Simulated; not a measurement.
# Ca8S8, r2SCAN: a self-consistent calculation at fixed positions

Program: an electronic-structure code (development build), plane waves with its own PAW datasets. The cell is a slab in vacuum. It was generated, and needn't be a real material.

## Input

Lengths are in Å, energies in eV and positions fractional. Keys for the starting density, mixing and convergence are left out.

```yaml
crystal:
  lattice:
    - [4.038764, 0.0, 0.0]
    - [-2.009607, 3.486858, 0.0]
    - [0.0, 0.0, 38.198247]
  atoms:
    - { symbol: Ca, position: [0.22763, 0.723776, 0.065115] }
    - { symbol: Ca, position: [0.597041, 0.421088, 0.152946] }
    - { symbol: Ca, position: [0.935783, 0.101526, 0.232025] }
    - { symbol: Ca, position: [0.246303, 0.791646, 0.324288] }
    - { symbol: Ca, position: [0.561592, 0.396539, 0.410309] }
    - { symbol: Ca, position: [0.893784, 0.041788, 0.494471] }
    - { symbol: Ca, position: [0.241679, 0.72626, 0.581232] }
    - { symbol: Ca, position: [0.47879, 0.37397, 0.667034] }
    - { symbol: S, position: [0.545834, 0.400745, 0.020838] }
    - { symbol: S, position: [0.920054, 0.068076, 0.111808] }
    - { symbol: S, position: [0.25576, 0.775208, 0.193283] }
    - { symbol: S, position: [0.548893, 0.40366, 0.280501] }
    - { symbol: S, position: [0.896285, 0.121971, 0.367964] }
    - { symbol: S, position: [0.222307, 0.746574, 0.452869] }
    - { symbol: S, position: [0.542392, 0.386845, 0.53589] }
    - { symbol: S, position: [0.945591, 0.145063, 0.622085] }
kpoints:
  mp_grid: { grid: [5, 5, 1], shift: [0.5, 0.5, 0.0] }
magnetization:
  spin_polarized: false
scf:
  occupations: { method: fermi_dirac }
  lower_state_search: "off"
hamiltonian:
  pseudopotentials: { kind: paw }
  xc: r2scan
basis:
  ecutwfc: 500
```

## Result

- Free energy: -21853.4584 eV per cell, -1365.8411 eV per atom (its zero depends on the PAW datasets)
- Energy extrapolated to zero smearing: -21853.3737 eV per cell
- Valence electrons: 128
- k-points at the start of the run: 13
- Spin: not polarised

Electrons near each atom are the smooth valence density's integral over a sphere (radii in Å: Ca 1.40, S 1.32). The spheres may overlap, only waves up to 11 Å⁻¹ are summed, and the values aren't ionic charges.

| Atom | Electrons |
|---|---|
| Ca 1 | 8.39 |
| Ca 2 | 8.49 |
| Ca 3 | 8.44 |
| Ca 4 | 8.42 |
| Ca 5 | 8.46 |
| Ca 6 | 8.47 |
| Ca 7 | 8.47 |
| Ca 8 | 8.38 |
| S 9 | 5.05 |
| S 10 | 5.40 |
| S 11 | 5.49 |
| S 12 | 5.38 |
| S 13 | 5.43 |
| S 14 | 5.45 |
| S 15 | 5.42 |
| S 16 | 5.46 |

Long-wave Fourier components of the smooth valence density, as its integral over the cell times exp(-iG·r), in electrons:

| h k l | d, Å | Re | Im |
|---|---|---|---|
| 0 0 1 | 38.198 | -28.9 | -39.8 |
| 0 0 2 | 19.099 | 8.82 | -26.1 |
| 0 0 3 | 12.733 | 1.75 | -1.34 |
| 0 0 4 | 9.550 | -8.50 | -3.40 |
| 0 0 5 | 7.640 | 1.95 | -9.95 |
| 0 0 6 | 6.366 | 4.84 | -3.04 |
| 0 0 7 | 5.457 | -5.09 | -3.20 |
| 0 0 8 | 4.775 | -4.24 | -5.29 |
| 0 0 9 | 4.244 | 1.56 | -2.95 |
| 0 0 10 | 3.820 | -0.78 | 0.76 |
| 1 0 0 | 3.499 | -5.35 | -6.40 |
| 1 -1 0 | 3.491 | 2.15 | -5.07 |
| 0 1 0 | 3.487 | -4.03 | -3.93 |
| 1 0 1 | 3.485 | 0.48 | -2.64 |

This state isn't known to be the ground state.
